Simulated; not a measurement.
# Ag2O2Co, PBEsol: a self-consistent calculation at fixed positions

Program: an electronic-structure code (development build), plane waves with its own PAW datasets. The cell is a known structure type with other elements put in, at an estimated volume. It was generated, and needn't be a real material.

## Input

Lengths are in Å, energies in eV and positions fractional. Keys for the starting density, mixing and convergence are left out.

```yaml
crystal:
  lattice:
    - [2.91390127, 0.0, 0.0]
    - [-1.45695063, 2.52351498, 0.0]
    - [-1.45695063, 0.84117133, 8.02791845]
  atoms:
    - { symbol: Ag, position: [0.2137, 0.7863, 0.6411] }
    - { symbol: Ag, position: [0.7863, 0.2137, 0.3589] }
    - { symbol: O, position: [0.3762, 0.6238, 0.1286] }
    - { symbol: O, position: [0.6238, 0.3762, 0.8714] }
    - { symbol: Co, position: [0.0, 0.0, 0.0] }
kpoints:
  mp_grid: { grid: [7, 7, 3], shift: [0.5, 0.5, 0.0] }
magnetization:
  spin_polarized: false
scf:
  occupations: { method: fermi_dirac, width: 0.0691 }
  lower_state_search: "off"
hamiltonian:
  pseudopotentials: { kind: paw }
  xc: pbesol
basis:
  ecutwfc: 420
```

## Result

- Free energy: -21256.7674 eV per cell, -4251.3535 eV per atom (its zero depends on the PAW datasets)
- Energy extrapolated to zero smearing: -21256.7534 eV per cell
- Valence electrons: 67
- k-points at the start of the run: 44
- Spin: not polarised

Electrons near each atom are the smooth valence density's integral over a sphere (radii in Å: Ag 1.40, O 0.95, Co 1.39). The spheres may overlap, only waves up to 11 Å⁻¹ are summed, and the values aren't ionic charges.

| Atom | Electrons |
|---|---|
| Ag 1 | 18.06 |
| Ag 2 | 18.06 |
| O 3 | 5.59 |
| O 4 | 5.59 |
| Co 5 | 17.39 |

Long-wave Fourier components of the smooth valence density, as its integral over the cell times exp(-iG·r), in electrons:

| h k l | d, Å | Re | Im |
|---|---|---|---|
| 0 0 1 | 8.028 | 1.56 | 0.00 |
| 0 0 2 | 4.014 | 7.74 | 0.00 |
| 0 0 3 | 2.676 | 26.0 | 0.00 |
| 1 -1 -1 | 2.510 | 10.8 | 0.00 |
| 0 1 0 | 2.510 | 10.8 | 0.00 |
| 1 0 0 | 2.510 | 10.8 | 0.00 |
| 1 0 -1 | 2.470 | -7.89 | 0.00 |
| 1 -1 0 | 2.470 | -7.90 | 0.00 |
| 0 1 1 | 2.470 | -7.89 | 0.00 |
| 1 0 1 | 2.327 | 15.9 | 0.00 |
| 1 -1 -2 | 2.327 | 15.9 | 0.00 |
| 0 1 -1 | 2.327 | 15.9 | 0.00 |
| 1 0 -2 | 2.235 | 32.9 | 0.00 |
| 0 1 2 | 2.235 | 32.9 | 0.00 |

This state isn't known to be the ground state.
